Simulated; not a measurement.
# CrS2Li, revPBE0: a self-consistent calculation at fixed positions

Program: an electronic-structure code (development build), plane waves with its own PAW datasets. The cell matches entry 4344371 of the Crystallography Open Database, at 1.044 times its volume per atom.

## Input

Lengths are in Å, energies in eV and positions fractional. Keys for the starting density, mixing and convergence are left out.

```yaml
crystal:
  lattice:
    - [1.752868, 3.036053, 0.0]
    - [-1.752868, 3.036053, 0.0]
    - [0.0, 0.0, 6.106635]
  atoms:
    - { symbol: Cr, position: [0.0, 0.0, 0.0], spin: 3.0 }
    - { symbol: S, position: [0.3333, 0.3334, 0.2247], spin: 0.0 }
    - { symbol: S, position: [0.6667, 0.6666, 0.7753], spin: 0.0 }
    - { symbol: Li, position: [0.0, 0.0, 0.5], spin: 0.0 }
kpoints:
  mp_grid: { grid: [4, 4, 2], shift: [0, 0, 0] }
magnetization:
  spin_polarized: true
scf:
  occupations: { method: cold, width: 0.0448 }
hamiltonian:
  pseudopotentials: { kind: paw }
  xc: revpbe0
basis:
  ecutwfc: 420
```

## Result

The hybrid ran on the mesh above. Its free energy and density were then corrected to a 6×6×3 mesh, by adding the change that a revPBE run showed between the two meshes.

- Free energy: -5398.7983 eV per cell, -1349.6996 eV per atom (its zero depends on the PAW datasets)
- Valence electrons: 29
- k-points at the start of the run: 14
- Spin: collinear
- Total spin moment of the cell: about 3.0 μB

Electrons near each atom are the smooth valence density's integral over a sphere (radii in Å: Cr 1.40, S 1.32, Li 1.40). The spheres may overlap, only waves up to 11 Å⁻¹ are summed, and the values aren't ionic charges. The spin moments are the program's own, from other spheres that don't overlap.

| Atom | Electrons | Spin moment, μB |
|---|---|---|
| Cr 1 | 13.25 | 2.89 |
| S 2 | 5.46 | -0.09 |
| S 3 | 5.46 | -0.09 |
| Li 4 | 2.67 | 0.00 |

Long-wave Fourier components of the smooth valence density, as its integral over the cell times exp(-iG·r), in electrons:

| h k l | d, Å | Re | Im |
|---|---|---|---|
| 0 0 1 | 6.107 | 11.5 | 0.00 |
| 0 0 2 | 3.053 | 6.02 | 0.00 |
| 0 1 0 | 3.036 | 8.49 | 0.00 |
| 1 0 0 | 3.036 | 8.49 | 0.00 |
| 1 1 0 | 3.036 | 8.49 | 0.00 |
| 0 1 1 | 2.719 | 2.83 | 0.00 |
| 0 1 -1 | 2.719 | 10.4 | 0.00 |
| 1 0 1 | 2.719 | 2.83 | 0.00 |
| 1 0 -1 | 2.719 | 10.4 | 0.00 |
| 1 1 1 | 2.719 | 10.4 | 0.00 |
| 1 1 -1 | 2.719 | 2.83 | 0.00 |
| 0 1 2 | 2.153 | 9.07 | 0.00 |
| 0 1 -2 | 2.153 | 10.3 | 0.00 |
| 1 0 2 | 2.153 | 9.07 | 0.00 |

This state isn't known to be the ground state. A hybrid can settle in a wrong state on a partly filled d or f shell, so these values are doubtful.
